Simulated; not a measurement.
# RbOH2F, PBE: a self-consistent calculation at fixed positions

Program: an electronic-structure code (development build), plane waves with its own PAW datasets. The system is an isolated atom, molecule or cluster in a periodic box.

## Input

Lengths are in Å, energies in eV and positions fractional. Keys for the starting density, mixing and convergence are left out.

```yaml
crystal:
  lattice:
    - [14.254046, 0.0, 0.0]
    - [0.0, 14.254046, 0.0]
    - [0.0, 0.0, 14.254046]
  atoms:
    - { symbol: Rb, position: [0.5, 0.5, 0.5] }
    - { symbol: O, position: [0.666858089, 0.5, 0.615754549] }
    - { symbol: H, position: [0.669375073, 0.5, 0.683758841] }
    - { symbol: H, position: [0.731437454, 0.5, 0.594297042] }
    - { symbol: F, position: [0.351492172, 0.5, 0.603024413] }
kpoints:
  mp_grid: { grid: [1, 1, 1], shift: [0.0, 0.0, 0.0] }
magnetization:
  spin_polarized: false
scf:
  occupations: { method: gaussian, width: 0.0127 }
  lower_state_search: "off"
hamiltonian:
  pseudopotentials: { kind: paw }
  xc: pbe
basis:
  ecutwfc: 420
```

## Result

- Free energy: -4675.6068 eV per cell, -935.1214 eV per atom (its zero depends on the PAW datasets)
- Energy extrapolated to zero smearing: -4675.6068 eV per cell
- Valence electrons: 24
- k-points at the start of the run: 1
- Spin: not polarised

Electrons near each atom are the smooth valence density's integral over a sphere (radii in Å: Rb 1.40, O 0.95, H 0.66, F 0.96). The spheres may overlap, only waves up to 11 Å⁻¹ are summed, and the values aren't ionic charges.

| Atom | Electrons |
|---|---|
| Rb 1 | 7.45 |
| O 2 | 5.97 |
| H 3 | 1.04 |
| H 4 | 1.04 |
| F 5 | 6.62 |

Long-wave Fourier components of the smooth valence density, as its integral over the cell times exp(-iG·r), in electrons:

| h k l | d, Å | Re | Im |
|---|---|---|---|
| 0 0 1 | 14.254 | -19.8 | 9.92 |
| 0 1 0 | 14.254 | -23.5 | 0.00 |
| 1 0 0 | 14.254 | -16.2 | 0.71 |
| 0 1 1 | 10.079 | 19.3 | -9.74 |
| 0 1 -1 | 10.079 | 19.3 | 9.74 |
| 1 0 1 | 10.079 | 13.0 | -5.24 |
| 1 0 -1 | 10.079 | 14.8 | 5.07 |
| 1 1 0 | 10.079 | 15.8 | -0.69 |
| 1 -1 0 | 10.079 | 15.8 | -0.69 |
| 1 1 1 | 8.230 | -12.7 | 5.13 |
| 1 1 -1 | 8.230 | -14.4 | -4.98 |
| 1 -1 1 | 8.230 | -12.7 | 5.13 |
| 1 -1 -1 | 8.230 | -14.4 | -4.98 |
| 0 0 2 | 7.127 | 9.81 | -14.2 |

This state isn't known to be the ground state.
